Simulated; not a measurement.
# V2Zr2Si2, r2SCAN: a self-consistent calculation at fixed positions

Program: an electronic-structure code (development build), plane waves with its own PAW datasets. The cell matches entry 9008332 of the Crystallography Open Database, at 0.981 times its volume per atom.

## Input

Lengths are in Å, energies in eV and positions fractional. Keys for the starting density, mixing and convergence are left out.

```yaml
crystal:
  lattice:
    - [3.671617, 0.0, 0.0]
    - [0.0, 3.671617, 0.0]
    - [0.0, 0.0, 7.16636]
  atoms:
    - { symbol: V, position: [0.0, 0.0, 0.0] }
    - { symbol: V, position: [0.5, 0.5, 0.0] }
    - { symbol: Zr, position: [0.5, 0.0, 0.64] }
    - { symbol: Zr, position: [0.0, 0.5, 0.36] }
    - { symbol: Si, position: [0.5, 0.0, 0.255] }
    - { symbol: Si, position: [0.0, 0.5, 0.745] }
kpoints:
  mp_grid: { grid: [5, 5, 3], shift: [0.0, 0.0, 0.0] }
magnetization:
  spin_polarized: false
scf:
  occupations: { method: fermi_dirac }
  lower_state_search: "off"
hamiltonian:
  pseudopotentials: { kind: paw }
  xc: r2scan
basis:
  ecutwfc: 500
```

## Result

- Free energy: -15507.1353 eV per cell, -2584.5226 eV per atom (its zero depends on the PAW datasets)
- Energy extrapolated to zero smearing: -15507.0760 eV per cell
- Valence electrons: 58
- k-points at the start of the run: 12
- Spin: not polarised

Electrons near each atom are the smooth valence density's integral over a sphere (radii in Å: V 1.40, Zr 1.40, Si 1.40). The spheres may overlap, only waves up to 11 Å⁻¹ are summed, and the values aren't ionic charges.

| Atom | Electrons |
|---|---|
| V 1 | 12.40 |
| V 2 | 12.40 |
| Zr 3 | 10.12 |
| Zr 4 | 10.12 |
| Si 5 | 3.80 |
| Si 6 | 3.80 |

Long-wave Fourier components of the smooth valence density, as its integral over the cell times exp(-iG·r), in electrons:

| h k l | d, Å | Re | Im |
|---|---|---|---|
| 0 0 1 | 7.166 | 10.3 | 0.00 |
| 0 0 2 | 3.583 | 12.8 | 0.00 |
| 0 1 1 | 3.268 | 0.00 | 7.26 |
| 0 1 -1 | 3.268 | 0.00 | -7.26 |
| 1 0 1 | 3.268 | 0.00 | -7.26 |
| 1 0 -1 | 3.268 | 0.00 | 7.26 |
| 1 1 0 | 2.596 | 3.71 | 0.00 |
| 1 -1 0 | 2.596 | 3.71 | 0.00 |
| 0 1 2 | 2.564 | 0.00 | -9.26 |
| 0 1 -2 | 2.564 | 0.00 | 9.26 |
| 1 0 2 | 2.564 | 0.00 | 9.26 |
| 1 0 -2 | 2.564 | 0.00 | -9.26 |
| 1 1 1 | 2.441 | 19.6 | 0.00 |
| 1 1 -1 | 2.441 | 19.6 | 0.00 |

This state isn't known to be the ground state.
